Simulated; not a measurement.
# O2Eu2Sn2, RPBE +U: a self-consistent calculation at fixed positions

Program: an electronic-structure code (development build), plane waves with its own PAW datasets. The cell is a known structure type with other elements put in, then strained and with its atoms displaced. It was generated, and needn't be a real material.

## Input

Lengths are in Å, energies in eV and positions fractional. Keys for the starting density, mixing and convergence are left out.

```yaml
crystal:
  lattice:
    - [3.993794, -0.013323, -0.039117]
    - [-0.013323, 3.98016, -0.013979]
    - [-0.066056, -0.023607, 6.69749]
  atoms:
    - { symbol: O, position: [0.007967, 0.992415, 0.003015] }
    - { symbol: O, position: [0.508616, 0.515564, 0.994822] }
    - { symbol: Eu, position: [0.979017, 0.477901, 0.176388], spin: 7.0 }
    - { symbol: Eu, position: [0.510217, 0.996791, 0.836413], spin: 7.0 }
    - { symbol: Sn, position: [0.003195, 0.474309, 0.651145] }
    - { symbol: Sn, position: [0.523503, 0.026662, 0.359728] }
kpoints:
  mp_grid: { grid: [5, 5, 3], shift: [0.5, 0.0, 0.0] }
magnetization:
  spin_polarized: true
scf:
  occupations: { method: cold, width: 0.022 }
hamiltonian:
  pseudopotentials: { kind: paw }
  xc: rpbe
  hubbard:
    projectors: all-electron-ortho-atomic
    sites:
      - { species: Eu, l: f, u_eff: 6.37 }
      - { species: O, l: p, u_eff: 0.0 }
    v: [{ species: [Eu, O], l: [f, p], v: 1.05, r_cut: 2.635 }]
basis:
  ecutwfc: 420
```

## Result

- Free energy: -30758.3099 eV per cell, -5126.3850 eV per atom (its zero depends on the PAW datasets)
- Energy extrapolated to zero smearing: -30758.3098 eV per cell
- Valence electrons: 74
- k-points at the start of the run: 38
- Spin: collinear
- Total spin moment of the cell: about 13.8 μB

Electrons near each atom are the smooth valence density's integral over a sphere (radii in Å: O 0.95, Eu 1.40, Sn 1.40). The spheres may overlap, only waves up to 11 Å⁻¹ are summed, and the values aren't ionic charges. The spin moments are the program's own, from other spheres that don't overlap.

| Atom | Electrons | Spin moment, μB |
|---|---|---|
| O 1 | 5.69 | -0.10 |
| O 2 | 5.70 | -0.10 |
| Eu 3 | 15.20 | 6.43 |
| Eu 4 | 15.24 | 6.39 |
| Sn 5 | 12.23 | 0.06 |
| Sn 6 | 12.26 | 0.05 |

Long-wave Fourier components of the smooth valence density, as its integral over the cell times exp(-iG·r), in electrons:

| h k l | d, Å | Re | Im |
|---|---|---|---|
| 0 0 1 | 6.696 | 10.8 | 0.01 |
| 1 0 0 | 3.993 | 0.01 | 3.66 |
| 0 1 0 | 3.980 | 0.14 | -3.95 |
| 1 0 -1 | 3.460 | -2.24 | 5.37 |
| 0 1 -1 | 3.432 | 1.91 | -2.72 |
| 0 1 1 | 3.411 | -1.18 | 6.63 |
| 1 0 1 | 3.400 | 1.48 | -4.77 |
| 0 0 2 | 3.348 | -6.37 | 1.37 |
| 1 -1 0 | 2.829 | -25.1 | 1.84 |
| 1 1 0 | 2.809 | -24.2 | -1.41 |
| 1 -1 -1 | 2.614 | 10.2 | -0.69 |
| 1 1 -1 | 2.608 | 8.25 | -1.87 |
| 1 -1 1 | 2.597 | 6.78 | -0.27 |
| 1 0 -2 | 2.591 | -1.27 | 27.1 |

This state isn't known to be the ground state.
